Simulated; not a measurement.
# Hg6Tl2CaB6, PBE: a self-consistent calculation at fixed positions

Program: an electronic-structure code (development build), plane waves with its own PAW datasets. The cell is a stack of two films. It was generated, and needn't be a real material.

## Input

Lengths are in Å, energies in eV and positions fractional. Keys for the starting density, mixing and convergence are left out.

```yaml
crystal:
  lattice:
    - [4.209584, -0.038564, 0.016823]
    - [0.038564, -4.301822, -0.022867]
    - [0.056239, 0.076444, 14.415647]
  atoms:
    - { symbol: Hg, position: [0.436258, 0.705328, 0.264316] }
    - { symbol: Hg, position: [0.428715, 0.776949, 0.607856] }
    - { symbol: Hg, position: [0.437877, 0.270102, 0.075039] }
    - { symbol: Hg, position: [0.406685, 0.25365, 0.446641] }
    - { symbol: Hg, position: [0.940723, 0.7165, 0.076567] }
    - { symbol: Hg, position: [0.909625, 0.697954, 0.43442] }
    - { symbol: Tl, position: [0.88273, 0.239281, 0.280541] }
    - { symbol: Tl, position: [0.899726, 0.207926, 0.622431] }
    - { symbol: Ca, position: [0.088211, 0.744868, 0.765473] }
    - { symbol: B, position: [0.575047, 0.560284, 0.870345] }
    - { symbol: B, position: [0.597277, 0.955184, 0.877789] }
    - { symbol: B, position: [0.862433, 0.215269, 0.873841] }
    - { symbol: B, position: [0.259274, 0.246325, 0.88605] }
    - { symbol: B, position: [0.548924, 0.261938, 0.958414] }
    - { symbol: B, position: [0.584798, 0.268456, 0.807298] }
kpoints:
  mp_grid: { grid: [4, 4, 2], shift: [0.0, 0.0, 0.5] }
magnetization:
  spin_polarized: false
scf:
  occupations: { method: fermi_dirac }
  lower_state_search: "off"
hamiltonian:
  pseudopotentials: { kind: paw }
  xc: pbe
basis:
  ecutwfc: 420
```

## Result

- Free energy: -108515.9978 eV per cell, -7234.3999 eV per atom (its zero depends on the PAW datasets)
- Energy extrapolated to zero smearing: -108515.9414 eV per cell
- Valence electrons: 174
- k-points at the start of the run: 16
- Spin: not polarised

Electrons near each atom are the smooth valence density's integral over a sphere (radii in Å: Hg 1.40, Tl 1.40, Ca 1.40, B 1.15). The spheres may overlap, only waves up to 11 Å⁻¹ are summed, and the values aren't ionic charges.

| Atom | Electrons |
|---|---|
| Hg 1 | 18.61 |
| Hg 2 | 18.72 |
| Hg 3 | 18.98 |
| Hg 4 | 18.62 |
| Hg 5 | 18.58 |
| Hg 6 | 18.63 |
| Tl 7 | 11.35 |
| Tl 8 | 11.39 |
| Ca 9 | 8.60 |
| B 10 | 3.47 |
| B 11 | 3.61 |
| B 12 | 3.78 |
| B 13 | 3.43 |
| B 14 | 4.20 |
| B 15 | 3.69 |

Long-wave Fourier components of the smooth valence density, as its integral over the cell times exp(-iG·r), in electrons:

| h k l | d, Å | Re | Im |
|---|---|---|---|
| 0 0 1 | 14.415 | -17.0 | -21.8 |
| 0 0 2 | 7.207 | 15.5 | -11.5 |
| 0 0 3 | 4.805 | 5.61 | -15.9 |
| 0 1 0 | 4.301 | -9.31 | 11.5 |
| 1 0 0 | 4.209 | -13.7 | -2.11 |
| 0 1 -1 | 4.134 | -3.47 | -19.4 |
| 0 1 1 | 4.109 | -2.41 | 3.08 |
| 1 0 1 | 4.049 | 4.58 | 7.47 |
| 1 0 -1 | 4.032 | 0.15 | -2.27 |
| 0 1 -2 | 3.711 | -10.7 | -7.96 |
| 0 1 2 | 3.676 | 7.03 | -16.8 |
| 1 0 2 | 3.647 | -6.99 | 5.04 |
| 1 0 -2 | 3.622 | 2.69 | -3.32 |
| 0 0 4 | 3.604 | -9.10 | -18.3 |

This state isn't known to be the ground state.
